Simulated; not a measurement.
# VCl2, a composed functional: a self-consistent calculation at fixed positions

Program: an electronic-structure code (development build), plane waves with its own PAW datasets. The cell is a known structure type with other elements put in, at an estimated volume. It was generated, and needn't be a real material.

## Input

Lengths are in Å, energies in eV and positions fractional. Keys for the starting density, mixing and convergence are left out.

```yaml
crystal:
  lattice:
    - [3.69421, 0.0, 0.0]
    - [-1.847105, 3.199282, 0.0]
    - [-1.847105, 1.066427, 5.584495]
  atoms:
    - { symbol: V, position: [0.0, 0.0, 0.0], spin: 2.0 }
    - { symbol: Cl, position: [0.25, 0.75, 0.75], spin: 0.0 }
    - { symbol: Cl, position: [0.75, 0.25, 0.25], spin: 0.0 }
kpoints:
  mp_grid: { grid: [6, 6, 3], shift: [0, 0, 0] }
magnetization:
  spin_polarized: true
scf:
  occupations: { method: fermi_dirac }
hamiltonian:
  pseudopotentials: { kind: paw }
  xc:
    exchange: pbe
    correlation: pbe
    exx: [{ coeff: 0.277, omega: 0.532 }, { coeff: 0.103 }]
basis:
  ecutwfc: 420
```

## Result

- Free energy: -5076.7942 eV per cell, -1692.2647 eV per atom (its zero depends on the PAW datasets)
- Energy extrapolated to zero smearing: -5076.7942 eV per cell
- Valence electrons: 27
- k-points at the start of the run: 34
- Spin: collinear
- Total spin moment of the cell: about 3.0 μB

Electrons near each atom are the smooth valence density's integral over a sphere (radii in Å: V 1.40, Cl 1.28). The spheres may overlap, only waves up to 11 Å⁻¹ are summed, and the values aren't ionic charges. The spin moments are the program's own, from other spheres that don't overlap.

| Atom | Electrons | Spin moment, μB |
|---|---|---|
| V 1 | 11.82 | 2.56 |
| Cl 2 | 6.28 | 0.00 |
| Cl 3 | 6.28 | 0.00 |

Long-wave Fourier components of the smooth valence density, as the integral over the cell of the density times exp(-iG·r), in electrons:

| h k l | d, Å | Re | Im |
|---|---|---|---|
| 0 0 1 | 5.585 | 11.1 | 0.00 |
| 0 1 0 | 3.143 | 8.57 | 0.00 |
| 1 0 0 | 3.143 | 8.57 | 0.00 |
| 1 -1 -1 | 3.143 | 8.57 | 0.00 |
| 0 1 1 | 2.989 | 1.32 | 0.00 |
| 1 0 -1 | 2.989 | 1.32 | 0.00 |
| 1 -1 0 | 2.989 | 1.32 | 0.00 |
| 0 0 2 | 2.792 | 1.71 | 0.00 |
| 0 1 -1 | 2.542 | 12.7 | 0.00 |
| 1 0 1 | 2.542 | 12.7 | 0.00 |
| 1 -1 -2 | 2.542 | 12.7 | 0.00 |
| 0 1 2 | 2.314 | 6.70 | 0.00 |
| 1 -1 1 | 2.314 | 6.70 | 0.00 |
| 1 0 -2 | 2.314 | 6.70 | 0.00 |

This state isn't known to be the ground state.
